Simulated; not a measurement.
# Al2IrCs, r2SCAN: a self-consistent calculation at fixed positions

Program: an electronic-structure code (development build), plane waves with its own PAW datasets. The cell is a known structure type with other elements put in, then strained and with its atoms displaced. It was generated, and needn't be a real material.

## Input

Lengths are in Å, energies in eV and positions fractional. Keys for the starting density, mixing and convergence are left out.

```yaml
crystal:
  lattice:
    - [0.016581, 3.669964, 3.660914]
    - [3.666768, 0.006756, 3.670739]
    - [3.677088, 3.690108, -0.003563]
  atoms:
    - { symbol: Al, position: [0.181403, 0.293818, 0.302508] }
    - { symbol: Al, position: [0.70732, 0.74085, 0.7244] }
    - { symbol: Ir, position: [0.028641, 0.940253, 0.979772] }
    - { symbol: Cs, position: [0.420288, 0.421621, 0.608028] }
kpoints:
  mp_grid: { grid: [4, 4, 4], shift: [0.5, 0.5, 0.0] }
magnetization:
  spin_polarized: false
scf:
  occupations: { method: fermi_dirac }
  lower_state_search: "off"
hamiltonian:
  pseudopotentials: { kind: paw }
  xc: r2scan
basis:
  ecutwfc: 500
```

## Result

- Free energy: -18711.1813 eV per cell, -4677.7953 eV per atom (its zero depends on the PAW datasets)
- Energy extrapolated to zero smearing: -18711.1407 eV per cell
- Valence electrons: 32
- k-points at the start of the run: 32
- Spin: not polarised

Electrons near each atom are the smooth valence density's integral over a sphere (radii in Å: Al 1.40, Ir 1.40, Cs 1.40). The spheres may overlap, only waves up to 11 Å⁻¹ are summed, and the values aren't ionic charges.

| Atom | Electrons |
|---|---|
| Al 1 | 1.80 |
| Al 2 | 1.75 |
| Ir 3 | 15.68 |
| Cs 4 | 6.84 |

Long-wave Fourier components of the smooth valence density, as its integral over the cell times exp(-iG·r), in electrons:

| h k l | d, Å | Re | Im |
|---|---|---|---|
| 0 0 1 | 4.250 | 8.37 | 4.84 |
| 1 1 1 | 4.245 | 8.44 | 2.72 |
| 0 1 0 | 4.234 | 7.24 | 2.52 |
| 1 0 0 | 4.219 | 8.59 | -4.66 |
| 1 0 1 | 3.677 | 14.2 | -1.84 |
| 1 1 0 | 3.668 | 12.2 | 5.34 |
| 0 1 1 | 3.664 | 12.8 | 5.31 |
| 1 1 2 | 2.605 | 9.82 | 2.99 |
| 0 1 -1 | 2.601 | 9.19 | 3.98 |
| 1 2 1 | 2.594 | 8.10 | 6.92 |
| 2 1 1 | 2.592 | 10.1 | 2.81 |
| 1 0 -1 | 2.590 | 8.98 | -0.57 |
| 1 -1 0 | 2.586 | 9.35 | -4.35 |
| 1 0 2 | 2.222 | 5.96 | 1.29 |

This state isn't known to be the ground state.
